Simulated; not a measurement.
# Y4Ba2, a composed functional: a self-consistent calculation at fixed positions

Program: an electronic-structure code (development build), plane waves with its own PAW datasets. The cell is a known structure type with other elements put in, at an estimated volume. It was generated, and needn't be a real material.

## Input

Lengths are in Å, energies in eV and positions fractional. Keys for the starting density, mixing and convergence are left out.

```yaml
crystal:
  lattice:
    - [5.624887, 0.0, 0.0]
    - [-2.812443, 4.871298, 0.0]
    - [0.0, 0.0, 7.112287]
  atoms:
    - { symbol: "Y", position: [0.3333, 0.6667, 0.75] }
    - { symbol: "Y", position: [0.6666, 0.3333, 0.25] }
    - { symbol: Ba, position: [0.3333, 0.6667, 0.25] }
    - { symbol: Ba, position: [0.6666, 0.3333, 0.75] }
    - { symbol: "Y", position: [0.0, 0.0, 0.0] }
    - { symbol: "Y", position: [0.0, 0.0, 0.5] }
kpoints:
  mp_grid: { grid: [2, 2, 2], shift: [0, 0, 0] }
magnetization:
  spin_polarized: false
scf:
  occupations: { method: fermi_dirac }
hamiltonian:
  pseudopotentials: { kind: paw }
  xc:
    exchange: pbe
    correlation: pbe
    exx: { coeff: 0.132, omega: 0.114 }
basis:
  ecutwfc: 420
```

## Result

The hybrid ran on the mesh above. Its free energy and density were then corrected to a 4×4×3 mesh, by adding the change that a PBE run showed between the two meshes.

- Free energy: -27301.1073 eV per cell, -4550.1846 eV per atom (its zero depends on the PAW datasets)
- Valence electrons: 64
- k-points at the start of the run: 6
- Spin: not polarised

Electrons near each atom are the smooth valence density's integral over a sphere (radii in Å: Y 1.40, Ba 1.40). The spheres may overlap, only waves up to 11 Å⁻¹ are summed, and the values aren't ionic charges.

| Atom | Electrons |
|---|---|
| Y 1 | 8.90 |
| Y 2 | 8.90 |
| Ba 3 | 7.53 |
| Ba 4 | 7.53 |
| Y 5 | 8.83 |
| Y 6 | 8.83 |

Long-wave Fourier components of the smooth valence density, as its integral over the cell times exp(-iG·r), in electrons:

| h k l | d, Å | Re | Im |
|---|---|---|---|
| 0 1 0 | 4.871 | 1.57 | 0.00 |
| 1 0 0 | 4.871 | 1.56 | 0.00 |
| 1 -1 0 | 4.871 | 1.56 | 0.00 |
| 0 1 1 | 4.019 | -2.88 | 0.00 |
| 0 1 -1 | 4.019 | 2.88 | 0.00 |
| 1 0 1 | 4.019 | 2.88 | 0.00 |
| 1 0 -1 | 4.019 | -2.88 | 0.00 |
| 1 -1 1 | 4.019 | -2.88 | 0.00 |
| 1 -1 -1 | 4.019 | 2.88 | 0.00 |
| 0 0 2 | 3.556 | -9.03 | 0.00 |
| 0 1 2 | 2.872 | 17.8 | 0.00 |
| 0 1 -2 | 2.872 | 17.8 | 0.00 |
| 1 0 2 | 2.872 | 17.8 | 0.00 |
| 1 0 -2 | 2.872 | 17.8 | 0.00 |

This state isn't known to be the ground state.
